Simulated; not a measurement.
# Ca2In4Sb4, a composed functional: a self-consistent calculation at fixed positions

Program: an electronic-structure code (development build), plane waves with its own PAW datasets. The cell is a known structure type with other elements put in, at an estimated volume. It was generated, and needn't be a real material.

## Input

Lengths are in Å, energies in eV and positions fractional. Keys for the starting density, mixing and convergence are left out.

```yaml
crystal:
  lattice:
    - [2.138548, 3.70407, 0.0]
    - [-2.138548, 3.70407, 0.0]
    - [0.0, 0.0, 18.512109]
  atoms:
    - { symbol: Ca, position: [0.0, 0.0, 0.5] }
    - { symbol: Ca, position: [0.0, 0.0, 0.0] }
    - { symbol: In, position: [0.6667, 0.6666, 0.32934] }
    - { symbol: In, position: [0.3334, 0.3333, 0.82934] }
    - { symbol: In, position: [0.6667, 0.6666, 0.17066] }
    - { symbol: In, position: [0.3333, 0.3333, 0.67066] }
    - { symbol: Sb, position: [0.3333, 0.3334, 0.39679] }
    - { symbol: Sb, position: [0.6666, 0.6667, 0.89679] }
    - { symbol: Sb, position: [0.3333, 0.3334, 0.10321] }
    - { symbol: Sb, position: [0.6667, 0.6667, 0.60321] }
kpoints:
  mp_grid: { grid: [3, 3, 1], shift: [0, 0, 0] }
magnetization:
  spin_polarized: false
scf:
  occupations: { method: fermi_dirac }
hamiltonian:
  pseudopotentials: { kind: paw }
  xc: { exchange: pbe, correlation: pbe, exx: { coeff: 0.059 } }
basis:
  ecutwfc: 420
```

## Result

The hybrid ran on the mesh above. Its free energy and density were then corrected to a 5×5×1 mesh, by adding the change that a PBE run showed between the two meshes.

- Free energy: -51973.3306 eV per cell, -5197.3331 eV per atom (its zero depends on the PAW datasets)
- Valence electrons: 132
- k-points at the start of the run: 4
- Spin: not polarised

Electrons near each atom are the smooth valence density's integral over a sphere (radii in Å: Ca 1.40, In 1.40, Sb 1.40). The spheres may overlap, only waves up to 11 Å⁻¹ are summed, and the values aren't ionic charges.

| Atom | Electrons |
|---|---|
| Ca 1 | 8.46 |
| Ca 2 | 8.46 |
| In 3 | 11.52 |
| In 4 | 11.52 |
| In 5 | 11.52 |
| In 6 | 11.52 |
| Sb 7 | 13.34 |
| Sb 8 | 13.34 |
| Sb 9 | 13.34 |
| Sb 10 | 13.34 |

Long-wave Fourier components of the smooth valence density, as its integral over the cell times exp(-iG·r), in electrons:

| h k l | d, Å | Re | Im |
|---|---|---|---|
| 0 0 2 | 9.256 | 7.23 | 0.00 |
| 0 0 4 | 4.628 | -41.6 | 0.00 |
| 0 1 0 | 3.704 | -25.7 | 0.00 |
| 1 0 0 | 3.704 | -25.7 | 0.00 |
| 1 1 0 | 3.704 | -25.7 | 0.00 |
| 0 1 1 | 3.632 | 5.07 | 0.02 |
| 0 1 -1 | 3.632 | -5.07 | -0.02 |
| 1 0 1 | 3.632 | 5.07 | -0.01 |
| 1 0 -1 | 3.632 | -5.08 | 0.01 |
| 1 1 1 | 3.632 | -5.07 | -0.01 |
| 1 1 -1 | 3.632 | 5.08 | 0.01 |
| 0 1 2 | 3.439 | 16.2 | 0.00 |
| 0 1 -2 | 3.439 | 16.2 | 0.00 |
| 1 0 2 | 3.439 | 16.2 | -0.01 |

This state isn't known to be the ground state.
